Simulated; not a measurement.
# BiIO4Lu, PBE: a self-consistent calculation at fixed positions

Program: an electronic-structure code (development build), plane waves with its own PAW datasets. The cell is a crystal's, with a point defect. It was generated, and needn't be a real material.

## Input

Lengths are in Å, energies in eV and positions fractional. Keys for the starting density, mixing and convergence are left out.

```yaml
crystal:
  lattice:
    - [3.805357, 0.092601, -0.007138]
    - [0.092601, 3.658316, 0.109663]
    - [-0.017598, 0.270355, 9.62652]
  atoms:
    - { symbol: Bi, position: [0.496967, 0.538513, 0.726572] }
    - { symbol: I, position: [0.01142, 0.957439, 0.518286] }
    - { symbol: O, position: [0.552865, 0.002775, 0.850324] }
    - { symbol: O, position: [0.997727, 0.507781, 0.871762] }
    - { symbol: O, position: [0.505918, 0.982116, 0.128114] }
    - { symbol: O, position: [0.001111, 0.519455, 0.139441] }
    - { symbol: Lu, position: [0.011448, 0.982115, 0.995051] }
kpoints:
  mp_grid: { grid: [5, 5, 2], shift: [0.5, 0.0, 0.5] }
magnetization:
  spin_polarized: false
scf:
  occupations: { method: gaussian, width: 0.1096 }
  lower_state_search: "off"
hamiltonian:
  pseudopotentials: { kind: paw }
  xc: pbe
basis:
  ecutwfc: 420
```

## Result

- Free energy: -36908.8421 eV per cell, -5272.6917 eV per atom (its zero depends on the PAW datasets)
- Energy extrapolated to zero smearing: -36908.8139 eV per cell
- Valence electrons: 81
- k-points at the start of the run: 25
- Spin: not polarised

Electrons near each atom are the smooth valence density's integral over a sphere (radii in Å: Bi 1.40, I 1.40, O 0.95, Lu 1.40). The spheres may overlap, only waves up to 11 Å⁻¹ are summed, and the values aren't ionic charges.

| Atom | Electrons |
|---|---|
| Bi 1 | 12.77 |
| I 2 | 15.05 |
| O 3 | 5.70 |
| O 4 | 5.70 |
| O 5 | 5.34 |
| O 6 | 5.34 |
| Lu 7 | 23.18 |

Long-wave Fourier components of the smooth valence density, as its integral over the cell times exp(-iG·r), in electrons:

| h k l | d, Å | Re | Im |
|---|---|---|---|
| 0 0 1 | 9.614 | 21.2 | 16.4 |
| 0 0 2 | 4.807 | 20.2 | -5.09 |
| 1 0 0 | 3.802 | 21.9 | -0.56 |
| 0 1 0 | 3.650 | 21.1 | 8.78 |
| 1 0 -1 | 3.542 | 10.1 | 8.08 |
| 1 0 1 | 3.528 | 8.19 | -6.87 |
| 0 1 1 | 3.481 | 6.86 | -6.49 |
| 0 1 -1 | 3.349 | 10.3 | 5.55 |
| 0 0 3 | 3.205 | -3.89 | -2.71 |
| 0 1 2 | 2.992 | 35.1 | 3.44 |
| 1 0 -2 | 2.990 | 36.3 | -3.87 |
| 1 0 2 | 2.973 | 33.2 | -0.65 |
| 0 1 -2 | 2.829 | 29.9 | 1.85 |
| 1 1 0 | 2.701 | 15.7 | 2.73 |

This state isn't known to be the ground state.
